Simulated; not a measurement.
# Cu2F4, r2SCAN: a self-consistent calculation at fixed positions

Program: an electronic-structure code (development build), plane waves with its own PAW datasets. The cell is a known structure type with other elements put in, at an estimated volume. It was generated, and needn't be a real material.

## Input

Lengths are in Å, energies in eV and positions fractional. Keys for the starting density, mixing and convergence are left out.

```yaml
crystal:
  lattice:
    - [4.92663967, 0.0, 0.0]
    - [0.0, 4.92663967, 0.0]
    - [0.0, 0.0, 3.36892295]
  atoms:
    - { symbol: Cu, position: [0.0, 0.0, 0.0] }
    - { symbol: Cu, position: [0.5, 0.5, 0.5] }
    - { symbol: F, position: [0.31, 0.31, 0.0] }
    - { symbol: F, position: [0.19, 0.81, 0.5] }
    - { symbol: F, position: [0.69, 0.69, 0.0] }
    - { symbol: F, position: [0.81, 0.19, 0.5] }
kpoints:
  mp_grid: { grid: [4, 4, 5], shift: [0.5, 0.5, 0.5] }
magnetization:
  spin_polarized: false
scf:
  occupations: { method: gaussian, width: 0.1523 }
  lower_state_search: "off"
hamiltonian:
  pseudopotentials: { kind: paw }
  xc: r2scan
basis:
  ecutwfc: 500
```

## Result

- Free energy: -16499.0475 eV per cell, -2749.8412 eV per atom (its zero depends on the PAW datasets)
- Energy extrapolated to zero smearing: -16498.9869 eV per cell
- Valence electrons: 66
- k-points at the start of the run: 9
- Spin: not polarised

Electrons near each atom are the smooth valence density's integral over a sphere (radii in Å: Cu 1.40, F 0.96). The spheres may overlap, only waves up to 11 Å⁻¹ are summed, and the values aren't ionic charges.

| Atom | Electrons |
|---|---|
| Cu 1 | 18.06 |
| Cu 2 | 18.06 |
| F 3 | 6.67 |
| F 4 | 6.67 |
| F 5 | 6.67 |
| F 6 | 6.67 |

Long-wave Fourier components of the smooth valence density, as its integral over the cell times exp(-iG·r), in electrons:

| h k l | d, Å | Re | Im |
|---|---|---|---|
| 1 1 0 | 3.484 | 33.5 | 0.00 |
| 1 -1 0 | 3.484 | 33.5 | 0.00 |
| 0 1 1 | 2.781 | 20.1 | 0.00 |
| 0 1 -1 | 2.781 | 20.1 | 0.00 |
| 1 0 1 | 2.781 | 20.1 | 0.00 |
| 1 0 -1 | 2.781 | 20.1 | 0.00 |
| 0 2 0 | 2.463 | 12.2 | 0.00 |
| 2 0 0 | 2.463 | 12.2 | 0.00 |
| 1 1 1 | 2.422 | -16.5 | 0.00 |
| 1 1 -1 | 2.422 | -16.5 | 0.00 |
| 1 -1 1 | 2.422 | 16.5 | 0.00 |
| 1 -1 -1 | 2.422 | 16.5 | 0.00 |
| 1 2 0 | 2.203 | 11.2 | 0.00 |
| 1 -2 0 | 2.203 | -11.2 | 0.00 |

This state isn't known to be the ground state.
